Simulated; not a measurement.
# OBi, PBE: a self-consistent calculation at fixed positions

Program: an electronic-structure code (development build), plane waves with its own PAW datasets. The cell is a known structure type with other elements put in, at an estimated volume. It was generated, and needn't be a real material.

## Input

Lengths are in Å, energies in eV and positions fractional. Keys for the starting density, mixing and convergence are left out.

```yaml
crystal:
  lattice:
    - [0.0, 2.770411, 2.770411]
    - [2.770411, 0.0, 2.770411]
    - [2.770411, 2.770411, 0.0]
  atoms:
    - { symbol: O, position: [0.0, 0.0, 0.0] }
    - { symbol: Bi, position: [0.5, 0.5, 0.5] }
kpoints:
  mp_grid: { grid: [6, 6, 6], shift: [0.0, 0.0, 0.0] }
magnetization:
  spin_polarized: false
scf:
  occupations: { method: methfessel_paxton, width: 0.0559 }
  lower_state_search: "off"
hamiltonian:
  pseudopotentials: { kind: paw }
  xc: pbe
basis:
  ecutwfc: 420
```

## Result

- Free energy: -12962.3258 eV per cell, -6481.1629 eV per atom (its zero depends on the PAW datasets)
- Energy extrapolated to zero smearing: -12962.3260 eV per cell
- Valence electrons: 21
- k-points at the start of the run: 16
- Spin: not polarised

Electrons near each atom are the smooth valence density's integral over a sphere (radii in Å: O 0.95, Bi 1.40). The spheres may overlap, only waves up to 11 Å⁻¹ are summed, and the values aren't ionic charges.

| Atom | Electrons |
|---|---|
| O 1 | 5.40 |
| Bi 2 | 12.47 |

Long-wave Fourier components of the smooth valence density, as the integral over the cell of the density times exp(-iG·r), in electrons:

| h k l | d, Å | Re | Im |
|---|---|---|---|
| 0 1 0 | 3.199 | -3.69 | 0.00 |
| 1 0 0 | 3.199 | -3.69 | 0.00 |
| 1 1 1 | 3.199 | -3.69 | 0.00 |
| 0 0 1 | 3.199 | -3.69 | 0.00 |
| 0 1 1 | 2.770 | 11.4 | 0.00 |
| 1 0 1 | 2.770 | 11.4 | 0.00 |
| 1 1 0 | 2.770 | 11.4 | 0.00 |
| 0 1 -1 | 1.959 | 7.10 | 0.00 |
| 1 0 -1 | 1.959 | 7.10 | 0.00 |
| 1 1 2 | 1.959 | 7.10 | 0.00 |
| 1 2 1 | 1.959 | 7.10 | 0.00 |
| 1 -1 0 | 1.959 | 7.10 | 0.00 |
| 2 1 1 | 1.959 | 7.10 | 0.00 |
| 0 2 1 | 1.671 | -0.88 | 0.00 |

This state isn't known to be the ground state.
